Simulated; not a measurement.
# O3Sr2CuF, BLYP +U: a self-consistent calculation at fixed positions

Program: an electronic-structure code (development build), plane waves with its own PAW datasets. The cell is a crystal's, with a point defect. It was generated, and needn't be a real material.

## Input

Lengths are in Å, energies in eV and positions fractional. Keys for the starting density, mixing and convergence are left out.

```yaml
crystal:
  lattice:
    - [-0.012759, 0.001934, 3.57283]
    - [-0.004655, -4.018949, -0.002162]
    - [6.450112, 2.016065, -1.808492]
  atoms:
    - { symbol: O, position: [0.997791, 0.96761, 0.982519] }
    - { symbol: Sr, position: [0.357372, 0.854553, 0.703229] }
    - { symbol: Sr, position: [0.662969, 0.148448, 0.302611] }
    - { symbol: Cu, position: [0.003821, 0.497422, 0.000443], spin: 1.0 }
    - { symbol: O, position: [0.174211, 0.655712, 0.313721] }
    - { symbol: O, position: [0.85826, 0.356124, 0.709272] }
    - { symbol: F, position: [0.52922, 0.592458, 0.975899] }
kpoints:
  mp_grid: { grid: [5, 5, 3], shift: [0.0, 0.0, 0.5] }
magnetization:
  spin_polarized: true
scf:
  occupations: { method: fermi_dirac }
hamiltonian:
  pseudopotentials: { kind: paw }
  xc: blyp
  hubbard:
    projectors: all-electron-ortho-atomic
    sites: [{ species: Cu, l: d, u_eff: 4.21 }]
    double_counting: amf
total_charge: 2
basis:
  ecutwfc: 420
```

## Result

- Free energy: -16288.1162 eV per cell, -2326.8737 eV per atom (its zero depends on the PAW datasets)
- Energy extrapolated to zero smearing: -16288.0346 eV per cell
- Valence electrons: 62
- k-points at the start of the run: 38
- Spin: collinear
- Total spin moment of the cell: about 1.7 μB

Electrons near each atom are the smooth valence density's integral over a sphere (radii in Å: O 0.95, Sr 1.40, Cu 1.40, F 0.96). The spheres may overlap, only waves up to 11 Å⁻¹ are summed, and the values aren't ionic charges. The spin moments are the program's own, from other spheres that don't overlap.

| Atom | Electrons | Spin moment, μB |
|---|---|---|
| O 1 | 5.48 | 0.40 |
| Sr 2 | 8.02 | 0.01 |
| Sr 3 | 7.94 | 0.00 |
| Cu 4 | 19.60 | 0.26 |
| O 5 | 5.44 | 0.37 |
| O 6 | 5.45 | 0.39 |
| F 7 | 6.77 | 0.09 |

Eigenvalues of the Hubbard occupation matrices (spin up; spin down):

- Cu 4 3d: 0.68 0.91 0.99 0.99 0.99; 0.57 0.80 0.98 0.99 0.99

Long-wave Fourier components of the smooth valence density, as its integral over the cell times exp(-iG·r), in electrons:

| h k l | d, Å | Re | Im |
|---|---|---|---|
| 0 0 1 | 6.441 | 21.1 | 1.94 |
| 0 1 -1 | 3.839 | -14.0 | 4.00 |
| 0 1 0 | 3.834 | -14.4 | 4.27 |
| 1 0 -1 | 3.449 | 13.7 | 1.30 |
| 1 0 0 | 3.437 | 13.2 | 0.57 |
| 0 0 2 | 3.221 | 8.92 | 3.97 |
| 0 1 -2 | 2.938 | -13.4 | 4.43 |
| 0 1 1 | 2.931 | -15.0 | 2.73 |
| 1 0 -2 | 2.756 | 13.2 | 0.79 |
| 1 0 1 | 2.737 | 12.6 | 1.04 |
| 1 -1 0 | 2.672 | -21.0 | 2.73 |
| 1 1 -1 | 2.669 | -22.5 | -2.57 |
| 1 1 -2 | 2.472 | -2.38 | -4.32 |
| 1 -1 -1 | 2.471 | -0.59 | 0.52 |

This state isn't known to be the ground state.
